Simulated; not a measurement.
# O10V4Li2, a composed functional: a self-consistent calculation at fixed positions

Program: an electronic-structure code (development build), plane waves with its own PAW datasets. The cell is strained, with displaced atoms. It was generated, and needn't be a real material.

## Input

Lengths are in Å, energies in eV and positions fractional. Keys for the starting density, mixing and convergence are left out.

```yaml
crystal:
  lattice:
    - [-11.07619607, -0.05275824, -0.05612551]
    - [-0.01425147, -4.9418587, 1.79610216]
    - [0.03223292, 4.93893228, 1.78805413]
  atoms:
    - { symbol: O, position: [0.87523326, 0.95169842, 0.04647803] }
    - { symbol: O, position: [0.13070524, 0.04254712, 0.95717667] }
    - { symbol: O, position: [0.37135833, 0.04484342, 0.95516002] }
    - { symbol: O, position: [0.62586901, 0.94263701, 0.03910228] }
    - { symbol: V, position: [0.59824664, 0.80127676, 0.20992941] }
    - { symbol: V, position: [0.4024802, 0.18963614, 0.78718454] }
    - { symbol: V, position: [0.09451039, 0.21817498, 0.79994359] }
    - { symbol: V, position: [0.90082059, 0.79186015, 0.19391953] }
    - { symbol: O, position: [0.92974065, 0.2399879, 0.75935402] }
    - { symbol: O, position: [0.07244954, 0.76685125, 0.23776721] }
    - { symbol: O, position: [0.42676914, 0.76339094, 0.24295114] }
    - { symbol: O, position: [0.57522564, 0.24068245, 0.76836587] }
    - { symbol: Li, position: [0.2519201, 0.88723364, 0.10643364] }
    - { symbol: Li, position: [0.75054723, 0.11452368, 0.89789413] }
    - { symbol: O, position: [0.7473044, 0.71606268, 0.28157614] }
    - { symbol: O, position: [0.24795356, 0.28271034, 0.71114531] }
kpoints:
  mp_grid: { grid: [2, 5, 5], shift: [0.0, 0.0, 0.5] }
magnetization:
  spin_polarized: false
scf:
  occupations: { method: fermi_dirac }
  lower_state_search: "off"
hamiltonian:
  pseudopotentials: { kind: paw }
  xc: { exchange: { rpbe: 0.61, pbe: 0.39 }, correlation: pbe }
basis:
  ecutwfc: 420
```

## Result

- Free energy: -17768.3271 eV per cell, -1110.5204 eV per atom (its zero depends on the PAW datasets)
- Energy extrapolated to zero smearing: -17768.2518 eV per cell
- Valence electrons: 118
- k-points at the start of the run: 26
- Spin: not polarised

Electrons near each atom are the smooth valence density's integral over a sphere (radii in Å: O 0.95, V 1.40, Li 1.40). The spheres may overlap, only waves up to 11 Å⁻¹ are summed, and the values aren't ionic charges.

| Atom | Electrons |
|---|---|
| O 1 | 5.82 |
| O 2 | 5.63 |
| O 3 | 5.75 |
| O 4 | 5.77 |
| V 5 | 14.44 |
| V 6 | 14.21 |
| V 7 | 14.04 |
| V 8 | 14.47 |
| O 9 | 5.83 |
| O 10 | 5.81 |
| O 11 | 5.80 |
| O 12 | 5.80 |
| Li 13 | 3.24 |
| Li 14 | 3.09 |
| O 15 | 5.76 |
| O 16 | 5.73 |

Long-wave Fourier components of the smooth valence density, as its integral over the cell times exp(-iG·r), in electrons:

| h k l | d, Å | Re | Im |
|---|---|---|---|
| 1 0 0 | 11.075 | 0.11 | 0.08 |
| 2 0 0 | 5.538 | 11.7 | -0.29 |
| 0 1 -1 | 4.940 | -47.5 | 1.30 |
| 1 1 -1 | 4.528 | -11.2 | 0.99 |
| 1 -1 1 | 4.496 | 10.6 | -2.05 |
| 2 1 -1 | 3.704 | -14.2 | 0.83 |
| 3 0 0 | 3.692 | 0.95 | 0.38 |
| 2 -1 1 | 3.669 | -15.3 | 0.81 |
| 0 1 0 | 3.371 | 30.9 | 0.55 |
| 0 0 1 | 3.367 | 30.9 | 0.07 |
| 1 0 -1 | 3.233 | -20.0 | 0.36 |
| 1 -1 0 | 3.231 | 19.9 | 0.29 |
| 1 1 0 | 3.219 | -22.7 | -1.05 |
| 1 0 1 | 3.210 | 22.1 | 0.74 |

This state isn't known to be the ground state.
